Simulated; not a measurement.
# La2B2Al4Ru4, a composed functional: a self-consistent calculation at fixed positions

Program: an electronic-structure code (development build), plane waves with its own PAW datasets. The cell is a slab in vacuum. It was generated, and needn't be a real material.

## Input

Lengths are in Å, energies in eV and positions fractional. Keys for the starting density, mixing and convergence are left out.

```yaml
crystal:
  lattice:
    - [5.927708, 0.0, 0.0]
    - [-2.865776, -6.260641, 0.0]
    - [0.0, 0.0, 21.76806971]
  atoms:
    - { symbol: La, position: [0.663904, 0.684725, 0.48482552] }
    - { symbol: La, position: [0.293444, 0.923003, 0.60416183] }
    - { symbol: B, position: [0.867317, 0.074822, 0.42102339] }
    - { symbol: B, position: [0.460419, 0.307749, 0.54288837] }
    - { symbol: Al, position: [0.449676, 0.27608, 0.39048019] }
    - { symbol: Al, position: [0.056882, 0.490192, 0.50774562] }
    - { symbol: Al, position: [0.265029, 0.882696, 0.46166457] }
    - { symbol: Al, position: [0.878561, 0.131256, 0.56875969] }
    - { symbol: Ru, position: [0.668237, 0.192143, 0.48175357] }
    - { symbol: Ru, position: [0.277742, 0.410196, 0.60951981] }
    - { symbol: Ru, position: [0.137336, 0.193655, 0.48688923] }
    - { symbol: Ru, position: [0.752117, 0.413725, 0.60674071] }
kpoints:
  mp_grid: { grid: [4, 3, 1], shift: [0.5, 0.5, 0.0] }
magnetization:
  spin_polarized: false
scf:
  occupations: { method: fermi_dirac }
  lower_state_search: "off"
hamiltonian:
  pseudopotentials: { kind: paw }
  xc: { exchange: { pbe: 0.41, slater: 0.59 }, correlation: lda }
efield:
  axis: 3
  dipole_correction: true
basis:
  ecutwfc: 420
```

## Result

- Free energy: -38075.4954 eV per cell, -3172.9579 eV per atom (its zero depends on the PAW datasets)
- Energy extrapolated to zero smearing: -38075.3029 eV per cell
- Valence electrons: 104
- k-points at the start of the run: 6
- Spin: not polarised

Electrons near each atom are the smooth valence density's integral over a sphere (radii in Å: La 1.40, B 1.15, Al 1.40, Ru 1.40). The spheres may overlap, only waves up to 11 Å⁻¹ are summed, and the values aren't ionic charges.

| Atom | Electrons |
|---|---|
| La 1 | 8.25 |
| La 2 | 8.18 |
| B 3 | 2.59 |
| B 4 | 3.11 |
| Al 5 | 1.84 |
| Al 6 | 2.52 |
| Al 7 | 2.15 |
| Al 8 | 2.71 |
| Ru 9 | 15.52 |
| Ru 10 | 15.06 |
| Ru 11 | 15.66 |
| Ru 12 | 15.06 |

Long-wave Fourier components of the smooth valence density, as its integral over the cell times exp(-iG·r), in electrons:

| h k l | d, Å | Re | Im |
|---|---|---|---|
| 0 0 1 | 21.768 | -91.5 | 20.5 |
| 0 0 2 | 10.884 | 60.3 | -29.4 |
| 0 0 3 | 7.256 | -25.7 | 21.8 |
| 0 1 0 | 6.261 | -8.38 | -35.7 |
| 0 1 1 | 6.017 | 9.81 | 19.8 |
| 0 1 -1 | 6.017 | -0.16 | 44.2 |
| 0 0 4 | 5.442 | 2.10 | -2.01 |
| 0 1 2 | 5.427 | -3.19 | -3.72 |
| 0 1 -2 | 5.427 | 10.9 | -41.9 |
| 1 0 0 | 5.390 | -5.46 | 0.56 |
| 1 -1 0 | 5.325 | 3.46 | -3.05 |
| 1 0 1 | 5.232 | 9.51 | -3.72 |
| 1 0 -1 | 5.232 | -0.89 | -0.02 |
| 1 -1 1 | 5.173 | 0.19 | -0.39 |

This state isn't known to be the ground state.
